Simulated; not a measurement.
# Bi2I6, r2SCAN: a self-consistent calculation at fixed positions

Program: an electronic-structure code (development build), plane waves with its own PAW datasets. The cell is strained, with displaced atoms. It was generated, and needn't be a real material.

## Input

Lengths are in Å, energies in eV and positions fractional. Keys for the starting density, mixing and convergence are left out.

```yaml
crystal:
  lattice:
    - [3.736034, 6.558449, 0.031575]
    - [-3.755506, 6.569691, -0.042036]
    - [0.074127, -4.381596, 6.817035]
  atoms:
    - { symbol: Bi, position: [0.152373, 0.185032, 0.485024] }
    - { symbol: Bi, position: [0.828102, 0.852343, 0.502619] }
    - { symbol: I, position: [0.404779, 0.078035, 0.239703] }
    - { symbol: I, position: [0.747383, 0.437194, 0.238161] }
    - { symbol: I, position: [0.070302, 0.739907, 0.2496] }
    - { symbol: I, position: [0.598777, 0.911737, 0.770383] }
    - { symbol: I, position: [0.261446, 0.58195, 0.753874] }
    - { symbol: I, position: [0.936313, 0.250579, 0.755019] }
kpoints:
  mp_grid: { grid: [3, 3, 3], shift: [0.5, 0.5, 0.0] }
magnetization:
  spin_polarized: false
scf:
  occupations: { method: fermi_dirac }
  lower_state_search: "off"
hamiltonian:
  pseudopotentials: { kind: paw }
  xc: r2scan
basis:
  ecutwfc: 500
```

## Result

- Free energy: -69994.1134 eV per cell, -8749.2642 eV per atom (its zero depends on the PAW datasets)
- Energy extrapolated to zero smearing: -69994.1134 eV per cell
- Valence electrons: 132
- k-points at the start of the run: 14
- Spin: not polarised

Electrons near each atom are the smooth valence density's integral over a sphere (radii in Å: Bi 1.40, I 1.40). The spheres may overlap, only waves up to 11 Å⁻¹ are summed, and the values aren't ionic charges.

| Atom | Electrons |
|---|---|
| Bi 1 | 12.61 |
| Bi 2 | 12.63 |
| I 3 | 15.10 |
| I 4 | 15.09 |
| I 5 | 15.10 |
| I 6 | 15.06 |
| I 7 | 15.07 |
| I 8 | 15.10 |

Long-wave Fourier components of the smooth valence density, as the integral over the cell of the density times exp(-iG·r), in electrons:

| h k l | d, Å | Re | Im |
|---|---|---|---|
| 0 0 1 | 6.812 | -20.6 | -0.96 |
| 1 1 -1 | 6.253 | 11.8 | -4.81 |
| 1 0 0 | 6.222 | 14.4 | 0.57 |
| 0 1 0 | 6.175 | 10.4 | 0.99 |
| 0 1 -1 | 5.538 | -11.3 | 0.43 |
| 1 1 0 | 5.519 | -15.2 | -1.03 |
| 1 0 -1 | 5.443 | -13.5 | 1.53 |
| 1 0 1 | 4.049 | -12.5 | -0.19 |
| 1 1 -2 | 4.035 | -6.23 | 4.57 |
| 0 1 1 | 3.986 | -8.23 | 1.65 |
| 1 2 -1 | 3.783 | -16.7 | -2.92 |
| 2 1 -1 | 3.774 | -21.9 | 0.30 |
| 1 -1 0 | 3.745 | -11.3 | 4.01 |
| 0 1 -2 | 3.491 | 11.1 | -5.38 |

This state isn't known to be the ground state.
